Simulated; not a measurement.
# Ba2CaMoO6, PBE with spin-orbit coupling: a self-consistent calculation at fixed positions

Program: an electronic-structure code (development build), plane waves with its own PAW datasets. The cell is strained, with displaced atoms. It was generated, and needn't be a real material.

## Input

Lengths are in Å, energies in eV and positions fractional. Keys for the starting density, mixing and convergence are left out.

```yaml
crystal:
  lattice:
    - [-0.036521, 4.172814, 4.159053]
    - [4.145001, -0.002802, 4.125333]
    - [4.211576, 4.205669, -0.069377]
  atoms:
    - { symbol: Ba, position: [0.241254, 0.251819, 0.242248] }
    - { symbol: Ba, position: [0.735495, 0.759462, 0.772553] }
    - { symbol: Ca, position: [0.032382, 0.978639, 0.98877] }
    - { symbol: Mo, position: [0.483896, 0.505592, 0.496186] }
    - { symbol: O, position: [0.727468, 0.259731, 0.280937] }
    - { symbol: O, position: [0.260563, 0.737335, 0.278883] }
    - { symbol: O, position: [0.253797, 0.743123, 0.733979] }
    - { symbol: O, position: [0.726249, 0.268774, 0.732642] }
    - { symbol: O, position: [0.270882, 0.262549, 0.736794] }
    - { symbol: O, position: [0.731622, 0.705762, 0.282455] }
kpoints:
  mp_grid: { grid: [4, 4, 4], shift: [0.5, 0.5, 0.0] }
magnetization:
  noncollinear: true
  spin_orbit: true
scf:
  occupations: { method: fermi_dirac }
hamiltonian:
  pseudopotentials: { kind: paw_fr }
  xc: pbe
basis:
  ecutwfc: 420
```

## Result

- Free energy: -22098.8016 eV per cell, -2209.8802 eV per atom (its zero depends on the PAW datasets)
- Energy extrapolated to zero smearing: -22098.8016 eV per cell
- Valence electrons: 80
- k-points at the start of the run: 32
- Spin: spinor wavefunctions, with every site's spin moment under 0.01 μB

Electrons near each atom are the smooth valence density's integral over a sphere (radii in Å: Ba 1.40, Ca 1.40, Mo 1.40, O 0.95). The spheres may overlap, only waves up to 11 Å⁻¹ are summed, and the values aren't ionic charges.

| Atom | Electrons |
|---|---|
| Ba 1 | 7.36 |
| Ba 2 | 7.36 |
| Ca 3 | 8.95 |
| Mo 4 | 13.76 |
| O 5 | 5.68 |
| O 6 | 5.77 |
| O 7 | 5.72 |
| O 8 | 5.66 |
| O 9 | 5.73 |
| O 10 | 5.72 |

Long-wave Fourier components of the smooth valence density, as its integral over the cell times exp(-iG·r), in electrons:

| h k l | d, Å | Re | Im |
|---|---|---|---|
| 0 0 1 | 4.901 | -6.49 | 0.55 |
| 1 0 0 | 4.850 | -6.64 | -2.64 |
| 0 1 0 | 4.798 | -6.19 | 1.13 |
| 1 1 1 | 4.794 | -8.76 | -0.87 |
| 0 1 1 | 4.196 | 16.6 | 2.65 |
| 1 0 1 | 4.191 | 16.7 | -0.67 |
| 1 1 0 | 4.176 | 17.0 | -0.43 |
| 1 0 -1 | 2.997 | 11.2 | -0.85 |
| 1 1 2 | 2.975 | 11.3 | 1.44 |
| 0 1 -1 | 2.970 | 11.5 | -1.18 |
| 1 -1 0 | 2.954 | 10.4 | -2.26 |
| 2 1 1 | 2.946 | 11.0 | 0.81 |
| 1 2 1 | 2.924 | 11.0 | -0.48 |
| 0 1 2 | 2.553 | -2.19 | 1.21 |

This state isn't known to be the ground state.
